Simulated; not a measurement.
# Th2Cl8, revPBE: a self-consistent calculation at fixed positions

Program: an electronic-structure code (development build), plane waves with its own PAW datasets. The cell is a known structure type with other elements put in, then strained and with its atoms displaced. It was generated, and needn't be a real material.

## Input

Lengths are in Å, energies in eV and positions fractional. Keys for the starting density, mixing and convergence are left out.

```yaml
crystal:
  lattice:
    - [-4.46708, 4.46119, 3.908092]
    - [4.51651, -4.271549, 3.750837]
    - [4.379115, 4.183584, -3.695399]
  atoms:
    - { symbol: Th, position: [0.118732, 0.869103, 0.246956] }
    - { symbol: Th, position: [0.865262, 0.116716, 0.735622] }
    - { symbol: Cl, position: [0.360215, 0.772292, 0.558228] }
    - { symbol: Cl, position: [0.803302, 0.746654, 0.44409] }
    - { symbol: Cl, position: [0.709593, 0.770931, 0.935587] }
    - { symbol: Cl, position: [0.796468, 0.357373, 0.065655] }
    - { symbol: Cl, position: [0.654696, 0.22393, 0.451623] }
    - { symbol: Cl, position: [0.197317, 0.634907, 0.937451] }
    - { symbol: Cl, position: [0.265647, 0.209224, 0.071736] }
    - { symbol: Cl, position: [0.19386, 0.269729, 0.551026] }
kpoints:
  mp_grid: { grid: [3, 3, 3], shift: [0.0, 0.5, 0.0] }
magnetization:
  spin_polarized: false
scf:
  occupations: { method: methfessel_paxton, width: 0.0204 }
  lower_state_search: "off"
hamiltonian:
  pseudopotentials: { kind: paw }
  xc: revpbe
basis:
  ecutwfc: 420
```

## Result

- Free energy: -35171.8158 eV per cell, -3517.1816 eV per atom (its zero depends on the PAW datasets)
- Energy extrapolated to zero smearing: -35171.8158 eV per cell
- Valence electrons: 80
- k-points at the start of the run: 14
- Spin: not polarised

Electrons near each atom are the smooth valence density's integral over a sphere (radii in Å: Th 1.40, Cl 1.28). The spheres may overlap, only waves up to 11 Å⁻¹ are summed, and the values aren't ionic charges.

| Atom | Electrons |
|---|---|
| Th 1 | 8.32 |
| Th 2 | 8.36 |
| Cl 3 | 6.21 |
| Cl 4 | 6.24 |
| Cl 5 | 6.21 |
| Cl 6 | 6.21 |
| Cl 7 | 6.24 |
| Cl 8 | 6.22 |
| Cl 9 | 6.22 |
| Cl 10 | 6.21 |

Long-wave Fourier components of the smooth valence density, as its integral over the cell times exp(-iG·r), in electrons:

| h k l | d, Å | Re | Im |
|---|---|---|---|
| 1 -1 0 | 6.260 | 0.41 | 1.55 |
| 0 0 1 | 6.133 | -1.25 | -0.19 |
| 1 0 0 | 5.873 | 10.1 | 0.88 |
| 0 1 0 | 5.839 | 7.40 | 0.52 |
| 1 0 -1 | 5.762 | 9.39 | 0.24 |
| 0 1 -1 | 5.591 | -9.29 | 0.88 |
| 1 -1 -1 | 4.447 | 18.6 | -0.96 |
| 1 -1 1 | 4.318 | -18.9 | -2.13 |
| 1 1 -1 | 3.826 | -1.58 | -1.35 |
| 2 -1 -1 | 3.551 | -3.62 | 0.08 |
| 2 -1 0 | 3.542 | 2.74 | -1.21 |
| 0 1 1 | 3.539 | -3.56 | 0.49 |
| 1 -2 0 | 3.520 | 4.05 | -0.76 |
| 1 0 1 | 3.513 | 0.44 | -1.56 |

This state isn't known to be the ground state.
